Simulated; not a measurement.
# Mn2S2, PBE +U: a self-consistent calculation at fixed positions

Program: an electronic-structure code (development build), plane waves with its own PAW datasets. The cell is a known structure type with other elements put in, at an estimated volume. It was generated, and needn't be a real material.

## Input

Lengths are in Å, energies in eV and positions fractional. Keys for the starting density, mixing and convergence are left out.

```yaml
crystal:
  lattice:
    - [5.29495831, 2.64747916, 2.64747916]
    - [2.64747916, 5.29495831, 2.64747916]
    - [2.64747916, 2.64747916, 5.29495831]
  atoms:
    - { symbol: Mn, position: [0.0, 0.0, 0.0], spin: 5.0 }
    - { symbol: Mn, position: [0.5, 0.5, 0.5], spin: -5.0 }
    - { symbol: S, position: [0.25, 0.25, 0.25] }
    - { symbol: S, position: [0.75, 0.75, 0.75] }
kpoints:
  mp_grid: { grid: [6, 6, 6], shift: [0.5, 0.5, 0.5] }
magnetization:
  spin_polarized: true
scf:
  occupations: { method: gaussian, width: 0.0784 }
hamiltonian:
  pseudopotentials: { kind: paw }
  xc: pbe
  hubbard:
    projectors: all-electron-ortho-atomic
    sites: [{ species: Mn, l: d, u_eff: 2.45 }]
basis:
  ecutwfc: 420
```

## Result

- Free energy: -9602.8169 eV per cell, -2400.7042 eV per atom (its zero depends on the PAW datasets)
- Energy extrapolated to zero smearing: -9602.8169 eV per cell
- Valence electrons: 42
- k-points at the start of the run: 28
- Spin: collinear
- Total spin moment of the cell: about 0.0 μB

Electrons near each atom are the smooth valence density's integral over a sphere (radii in Å: Mn 1.40, S 1.32). The spheres may overlap, only waves up to 11 Å⁻¹ are summed, and the values aren't ionic charges. The spin moments are the program's own, from other spheres that don't overlap.

| Atom | Electrons | Spin moment, μB |
|---|---|---|
| Mn 1 | 13.83 | 4.40 |
| Mn 2 | 13.83 | -4.40 |
| S 3 | 5.41 | 0.00 |
| S 4 | 5.41 | 0.00 |

Long-wave Fourier components of the smooth valence density, as its integral over the cell times exp(-iG·r), in electrons:

| h k l | d, Å | Re | Im |
|---|---|---|---|
| 2 2 2 | 3.057 | 15.3 | 0.00 |
| 0 1 1 | 3.057 | 15.3 | 0.00 |
| 1 0 1 | 3.057 | 15.3 | 0.00 |
| 1 1 0 | 3.057 | 15.3 | 0.00 |
| 1 1 2 | 2.647 | 23.2 | 0.00 |
| 1 2 1 | 2.647 | 23.2 | 0.00 |
| 2 1 1 | 2.647 | 23.2 | 0.00 |
| 2 3 3 | 1.872 | 15.2 | 0.00 |
| 3 2 3 | 1.872 | 15.2 | 0.00 |
| 3 3 2 | 1.872 | 15.2 | 0.00 |
| 0 1 -1 | 1.872 | 15.2 | 0.00 |
| 1 0 -1 | 1.872 | 15.2 | 0.00 |
| 1 -1 0 | 1.872 | 15.2 | 0.00 |
| 4 3 3 | 1.597 | 11.5 | 0.00 |

This state isn't known to be the ground state.
